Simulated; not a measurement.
# F12Ta2Ag2, PBE: a self-consistent calculation at fixed positions

Program: an electronic-structure code (development build), plane waves with its own PAW datasets. The cell is strained, with displaced atoms. It was generated, and needn't be a real material.

## Input

Lengths are in Å, energies in eV and positions fractional. Keys for the starting density, mixing and convergence are left out.

```yaml
crystal:
  lattice:
    - [5.018722, -0.028938, -0.001314]
    - [-0.028938, 5.076867, -0.084113]
    - [-0.002526, -0.161747, 9.867969]
  atoms:
    - { symbol: F, position: [0.725377, 0.731592, 0.993285] }
    - { symbol: F, position: [0.271039, 0.726507, 0.508428] }
    - { symbol: F, position: [0.25591, 0.258003, 0.000211] }
    - { symbol: F, position: [0.735437, 0.263475, 0.497525] }
    - { symbol: F, position: [0.798258, 0.194094, 0.141039] }
    - { symbol: F, position: [0.803742, 0.802159, 0.635762] }
    - { symbol: F, position: [0.182644, 0.816239, 0.149248] }
    - { symbol: F, position: [0.18629, 0.186263, 0.633947] }
    - { symbol: F, position: [0.794989, 0.793536, 0.368532] }
    - { symbol: F, position: [0.810936, 0.181949, 0.86339] }
    - { symbol: F, position: [0.185061, 0.193258, 0.361523] }
    - { symbol: F, position: [0.195127, 0.831847, 0.859861] }
    - { symbol: Ta, position: [0.00047, 0.987855, 0.000414] }
    - { symbol: Ta, position: [0.012048, 0.009894, 0.503872] }
    - { symbol: Ag, position: [0.486176, 0.514068, 0.25244] }
    - { symbol: Ag, position: [0.503394, 0.502836, 0.75604] }
kpoints:
  mp_grid: { grid: [4, 4, 2], shift: [0.0, 0.5, 0.0] }
magnetization:
  spin_polarized: false
scf:
  occupations: { method: fermi_dirac }
  lower_state_search: "off"
hamiltonian:
  pseudopotentials: { kind: paw }
  xc: pbe
basis:
  ecutwfc: 420
```

## Result

- Free energy: -44755.7059 eV per cell, -2797.2316 eV per atom (its zero depends on the PAW datasets)
- Energy extrapolated to zero smearing: -44755.7059 eV per cell
- Valence electrons: 148
- k-points at the start of the run: 16
- Spin: not polarised

Electrons near each atom are the smooth valence density's integral over a sphere (radii in Å: F 0.96, Ta 1.40, Ag 1.40). The spheres may overlap, only waves up to 11 Å⁻¹ are summed, and the values aren't ionic charges.

| Atom | Electrons |
|---|---|
| F 1 | 6.74 |
| F 2 | 6.71 |
| F 3 | 6.75 |
| F 4 | 6.73 |
| F 5 | 6.70 |
| F 6 | 6.71 |
| F 7 | 6.71 |
| F 8 | 6.82 |
| F 9 | 6.71 |
| F 10 | 6.72 |
| F 11 | 6.73 |
| F 12 | 6.76 |
| Ta 13 | 12.11 |
| Ta 14 | 12.18 |
| Ag 15 | 17.71 |
| Ag 16 | 17.67 |

Long-wave Fourier components of the smooth valence density, as the integral over the cell of the density times exp(-iG·r), in electrons:

| h k l | d, Å | Re | Im |
|---|---|---|---|
| 0 0 1 | 9.864 | -0.52 | 0.34 |
| 0 1 0 | 5.075 | 3.47 | 1.74 |
| 1 0 0 | 5.019 | 2.25 | -1.04 |
| 0 0 2 | 4.932 | 3.88 | 1.49 |
| 0 1 -1 | 4.574 | 0.77 | -1.01 |
| 1 0 -1 | 4.474 | 1.15 | 0.41 |
| 1 0 1 | 4.471 | -1.79 | 0.70 |
| 0 1 1 | 4.453 | 1.43 | 1.26 |
| 0 1 -2 | 3.596 | 37.5 | -0.49 |
| 1 -1 0 | 3.589 | 50.3 | 1.87 |
| 1 1 0 | 3.548 | 48.5 | -3.89 |
| 1 0 -2 | 3.519 | 38.4 | 3.38 |
| 1 0 2 | 3.516 | 36.2 | -0.72 |
| 0 1 2 | 3.480 | 37.1 | -3.26 |

This state isn't known to be the ground state.
